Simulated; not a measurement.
# TbIr3B2, r2SCAN: a self-consistent calculation at fixed positions

Program: an electronic-structure code (development build), plane waves with its own PAW datasets. The cell is a known structure type with other elements put in, at an estimated volume. It was generated, and needn't be a real material.

## Input

Lengths are in Å, energies in eV and positions fractional. Keys for the starting density, mixing and convergence are left out.

```yaml
crystal:
  lattice:
    - [5.465987, 0.0, 0.0]
    - [-2.732994, 4.733685, 0.0]
    - [0.0, 0.0, 3.072707]
  atoms:
    - { symbol: Tb, position: [0.0, 0.0, 0.0] }
    - { symbol: Ir, position: [0.5, 0.0, 0.5] }
    - { symbol: Ir, position: [0.5, 0.5, 0.5] }
    - { symbol: Ir, position: [0.0, 0.5, 0.5] }
    - { symbol: B, position: [0.3333, 0.6667, 0.0] }
    - { symbol: B, position: [0.6666, 0.3333, 0.0] }
kpoints:
  mp_grid: { grid: [4, 4, 6], shift: [0.0, 0.0, 0.0] }
magnetization:
  spin_polarized: false
scf:
  occupations: { method: fermi_dirac }
hamiltonian:
  pseudopotentials: { kind: paw }
  xc: r2scan
basis:
  ecutwfc: 500
```

## Result

- Free energy: -46114.9800 eV per cell, -7685.8300 eV per atom (its zero depends on the PAW datasets)
- Energy extrapolated to zero smearing: -46114.9127 eV per cell
- Valence electrons: 76
- k-points at the start of the run: 52 (the crystal's symmetry wasn't imposed)
- Spin: not polarised

Electrons near each atom are the smooth valence density's integral over a sphere (radii in Å: Tb 1.40, Ir 1.40, B 1.15). The spheres may overlap, only waves up to 11 Å⁻¹ are summed, and the values aren't ionic charges.

| Atom | Electrons |
|---|---|
| Tb 1 | 16.87 |
| Ir 2 | 16.40 |
| Ir 3 | 16.40 |
| Ir 4 | 16.40 |
| B 5 | 3.22 |
| B 6 | 3.22 |

Long-wave Fourier components of the smooth valence density, as its integral over the cell times exp(-iG·r), in electrons:

| h k l | d, Å | Re | Im |
|---|---|---|---|
| 0 1 0 | 4.734 | -0.62 | 0.00 |
| 1 -1 0 | 4.734 | -0.62 | 0.00 |
| 1 0 0 | 4.734 | -0.62 | 0.00 |
| 0 0 1 | 3.073 | -16.0 | 0.00 |
| 1 -2 0 | 2.733 | 3.76 | 0.00 |
| 1 1 0 | 2.733 | 3.76 | 0.00 |
| 2 -1 0 | 2.733 | 3.76 | 0.00 |
| 0 1 1 | 2.577 | 17.5 | 0.00 |
| 0 1 -1 | 2.577 | 17.5 | 0.00 |
| 1 -1 1 | 2.577 | 17.5 | 0.00 |
| 1 -1 -1 | 2.577 | 17.5 | 0.00 |
| 1 0 1 | 2.577 | 17.5 | 0.00 |
| 1 0 -1 | 2.577 | 17.5 | 0.00 |
| 0 2 0 | 2.367 | 30.9 | 0.00 |

This state isn't known to be the ground state.
